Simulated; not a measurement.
# As4YLi, r2SCANh: a self-consistent calculation at fixed positions

Program: an electronic-structure code (development build), plane waves with its own PAW datasets. The cell is a known structure type with other elements put in, at an estimated volume. It was generated, and needn't be a real material.

## Input

Lengths are in Å, energies in eV and positions fractional. Keys for the starting density, mixing and convergence are left out.

```yaml
crystal:
  lattice:
    - [4.431807, 0.0, 0.0]
    - [-2.215904, 3.838059, 0.0]
    - [0.0, 0.0, 7.054672]
  atoms:
    - { symbol: As, position: [0.6667, 0.3333, 0.22249] }
    - { symbol: As, position: [0.6666, 0.3333, 0.77751] }
    - { symbol: As, position: [0.3333, 0.6667, 0.30839] }
    - { symbol: As, position: [0.3334, 0.6667, 0.69161] }
    - { symbol: "Y", position: [0.0, 0.0, 0.0] }
    - { symbol: Li, position: [0.0, 0.0, 0.5] }
kpoints:
  mp_grid: { grid: [3, 3, 2], shift: [0, 0, 0] }
magnetization:
  spin_polarized: false
scf:
  occupations: { method: fermi_dirac }
hamiltonian:
  pseudopotentials: { kind: paw }
  xc: r2scanh
basis:
  ecutwfc: 500
```

## Result

The hybrid ran on the mesh above. Its free energy and density were then corrected to a 5×5×3 mesh, by adding the change that an r2SCAN run showed between the two meshes.

- Free energy: -23522.8708 eV per cell, -3920.4785 eV per atom (its zero depends on the PAW datasets)
- Valence electrons: 74
- k-points at the start of the run: 8
- Spin: not polarised

Electrons near each atom are the smooth valence density's integral over a sphere (radii in Å: As 1.40, Y 1.40, Li 1.40). The spheres may overlap, only waves up to 11 Å⁻¹ are summed, and the values aren't ionic charges.

| Atom | Electrons |
|---|---|
| As 1 | 14.15 |
| As 2 | 14.15 |
| As 3 | 14.02 |
| As 4 | 14.02 |
| Y 5 | 8.83 |
| Li 6 | 2.56 |

Long-wave Fourier components of the smooth valence density, as its integral over the cell times exp(-iG·r), in electrons:

| h k l | d, Å | Re | Im |
|---|---|---|---|
| 0 0 1 | 7.055 | 1.52 | 0.00 |
| 0 1 0 | 3.838 | -14.4 | -0.10 |
| 1 0 0 | 3.838 | -14.4 | 0.10 |
| 1 -1 0 | 3.838 | -14.4 | -0.10 |
| 0 0 2 | 3.527 | -29.1 | 0.00 |
| 0 1 1 | 3.371 | 5.94 | -9.86 |
| 0 1 -1 | 3.371 | 5.94 | -9.86 |
| 1 0 1 | 3.371 | 5.95 | 9.85 |
| 1 0 -1 | 3.371 | 5.94 | 9.87 |
| 1 -1 1 | 3.371 | 5.95 | -9.85 |
| 1 -1 -1 | 3.371 | 5.94 | -9.87 |
| 0 1 2 | 2.597 | 21.2 | 3.10 |
| 0 1 -2 | 2.597 | 21.2 | 3.10 |
| 1 0 2 | 2.597 | 21.2 | -3.10 |

This state isn't known to be the ground state.
